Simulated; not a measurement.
# Se2Pr2F2, r2SCAN: a self-consistent calculation at fixed positions

Program: an electronic-structure code (development build), plane waves with its own PAW datasets. The cell is a known structure type with other elements put in, at an estimated volume. It was generated, and needn't be a real material.

## Input

Lengths are in Å, energies in eV and positions fractional. Keys for the starting density, mixing and convergence are left out.

```yaml
crystal:
  lattice:
    - [4.074685, 0.0, 0.0]
    - [0.0, 4.074685, 0.0]
    - [0.0, 0.0, 7.128665]
  atoms:
    - { symbol: Se, position: [0.25, 0.25, 0.6485] }
    - { symbol: Se, position: [0.75, 0.75, 0.3515] }
    - { symbol: Pr, position: [0.25, 0.25, 0.231] }
    - { symbol: Pr, position: [0.75, 0.75, 0.769] }
    - { symbol: F, position: [0.75, 0.25, 0.0] }
    - { symbol: F, position: [0.25, 0.75, 0.0] }
kpoints:
  mp_grid: { grid: [5, 5, 3], shift: [0.0, 0.0, 0.5] }
magnetization:
  spin_polarized: false
scf:
  occupations: { method: fermi_dirac }
  lower_state_search: standard
hamiltonian:
  pseudopotentials: { kind: paw }
  xc: r2scan
basis:
  ecutwfc: 500
```

## Result

- Free energy: -26483.5165 eV per cell, -4413.9194 eV per atom (its zero depends on the PAW datasets)
- Energy extrapolated to zero smearing: -26483.1536 eV per cell
- Valence electrons: 72
- k-points at the start of the run: 38 (the crystal's symmetry wasn't imposed)
- Spin: not polarised

Electrons near each atom are the smooth valence density's integral over a sphere (radii in Å: Se 1.40, Pr 1.40, F 0.96). The spheres may overlap, only waves up to 11 Å⁻¹ are summed, and the values aren't ionic charges.

| Atom | Electrons |
|---|---|
| Se 1 | 15.20 |
| Se 2 | 15.20 |
| Pr 3 | 10.28 |
| Pr 4 | 10.28 |
| F 5 | 6.73 |
| F 6 | 6.73 |

Long-wave Fourier components of the smooth valence density, as its integral over the cell times exp(-iG·r), in electrons:

| h k l | d, Å | Re | Im |
|---|---|---|---|
| 0 0 1 | 7.129 | -1.72 | 0.00 |
| 0 0 2 | 3.564 | -8.61 | 0.00 |
| 0 1 1 | 3.538 | 5.90 | 0.00 |
| 0 1 -1 | 3.538 | -5.90 | 0.00 |
| 1 0 1 | 3.538 | 5.90 | 0.00 |
| 1 0 -1 | 3.538 | -5.90 | 0.00 |
| 1 1 0 | 2.881 | -21.1 | 0.00 |
| 1 -1 0 | 2.881 | 21.1 | 0.00 |
| 0 1 2 | 2.683 | -21.5 | 0.00 |
| 0 1 -2 | 2.683 | 21.5 | 0.00 |
| 1 0 2 | 2.683 | -21.5 | 0.00 |
| 1 0 -2 | 2.683 | 21.5 | 0.00 |
| 1 1 1 | 2.671 | 21.2 | 0.00 |
| 1 1 -1 | 2.671 | 21.2 | 0.00 |

This state isn't known to be the ground state.
